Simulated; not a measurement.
# Au4In6Rb, PBEsol: a self-consistent calculation at fixed positions

Program: an electronic-structure code (development build), plane waves with its own PAW datasets. The cell is a slab in vacuum. It was generated, and needn't be a real material.

## Input

Lengths are in Å, energies in eV and positions fractional. Keys for the starting density, mixing and convergence are left out.

```yaml
crystal:
  lattice:
    - [7.997408, 0.0, 0.0]
    - [-4.057864, -6.923255, 0.0]
    - [0.0, 0.0, 19.26288511]
  atoms:
    - { symbol: Au, position: [0.6656, 0.328758, 0.44181588] }
    - { symbol: Au, position: [0.218227, 0.802164, 0.5563482] }
    - { symbol: Au, position: [0.212267, 0.417374, 0.5583266] }
    - { symbol: Au, position: [0.600445, 0.793729, 0.55522236] }
    - { symbol: In, position: [0.812167, 0.199904, 0.55873692] }
    - { symbol: In, position: [0.813043, 0.605944, 0.55639725] }
    - { symbol: In, position: [0.396003, 0.201567, 0.55520679] }
    - { symbol: In, position: [0.464614, 0.530221, 0.44192644] }
    - { symbol: In, position: [0.464668, 0.932822, 0.44230873] }
    - { symbol: In, position: [0.063153, 0.532236, 0.44458844] }
    - { symbol: Rb, position: [0.999177, 0.990465, 0.44126308] }
kpoints:
  mp_grid: { grid: [3, 3, 1], shift: [0.5, 0.5, 0.0] }
magnetization:
  spin_polarized: false
scf:
  occupations: { method: fermi_dirac, width: 0.0547 }
  lower_state_search: "off"
hamiltonian:
  pseudopotentials: { kind: paw }
  xc: pbesol
efield:
  axis: 3
  dipole_correction: true
basis:
  ecutwfc: 420
```

## Result

- Free energy: -88396.1777 eV per cell, -8036.0162 eV per atom (its zero depends on the PAW datasets)
- Energy extrapolated to zero smearing: -88396.1505 eV per cell
- Valence electrons: 163
- k-points at the start of the run: 5
- Spin: not polarised

Electrons near each atom are the smooth valence density's integral over a sphere (radii in Å: Au 1.40, In 1.40, Rb 1.40). The spheres may overlap, only waves up to 11 Å⁻¹ are summed, and the values aren't ionic charges.

| Atom | Electrons |
|---|---|
| Au 1 | 17.87 |
| Au 2 | 17.81 |
| Au 3 | 17.81 |
| Au 4 | 17.80 |
| In 5 | 11.41 |
| In 6 | 11.43 |
| In 7 | 11.43 |
| In 8 | 11.43 |
| In 9 | 11.44 |
| In 10 | 11.44 |
| Rb 11 | 7.46 |

Long-wave Fourier components of the smooth valence density, as its integral over the cell times exp(-iG·r), in electrons:

| h k l | d, Å | Re | Im |
|---|---|---|---|
| 0 0 1 | 19.263 | -150 | 9.73 |
| 0 0 2 | 9.631 | 116 | -17.8 |
| 1 -1 0 | 6.951 | -19.4 | 3.59 |
| 0 1 0 | 6.923 | -19.7 | 4.08 |
| 1 0 0 | 6.900 | -19.9 | -3.88 |
| 1 -1 1 | 6.538 | 12.2 | -0.73 |
| 1 -1 -1 | 6.538 | 23.7 | -5.83 |
| 0 1 1 | 6.515 | 13.1 | -1.94 |
| 0 1 -1 | 6.515 | 23.2 | -5.92 |
| 1 0 1 | 6.495 | 23.7 | 6.44 |
| 1 0 -1 | 6.495 | 13.2 | 0.81 |
| 0 0 3 | 6.421 | -68.0 | 22.9 |
| 1 -1 2 | 5.636 | -3.53 | -2.23 |
| 1 -1 -2 | 5.636 | -24.3 | 7.09 |

This state isn't known to be the ground state.
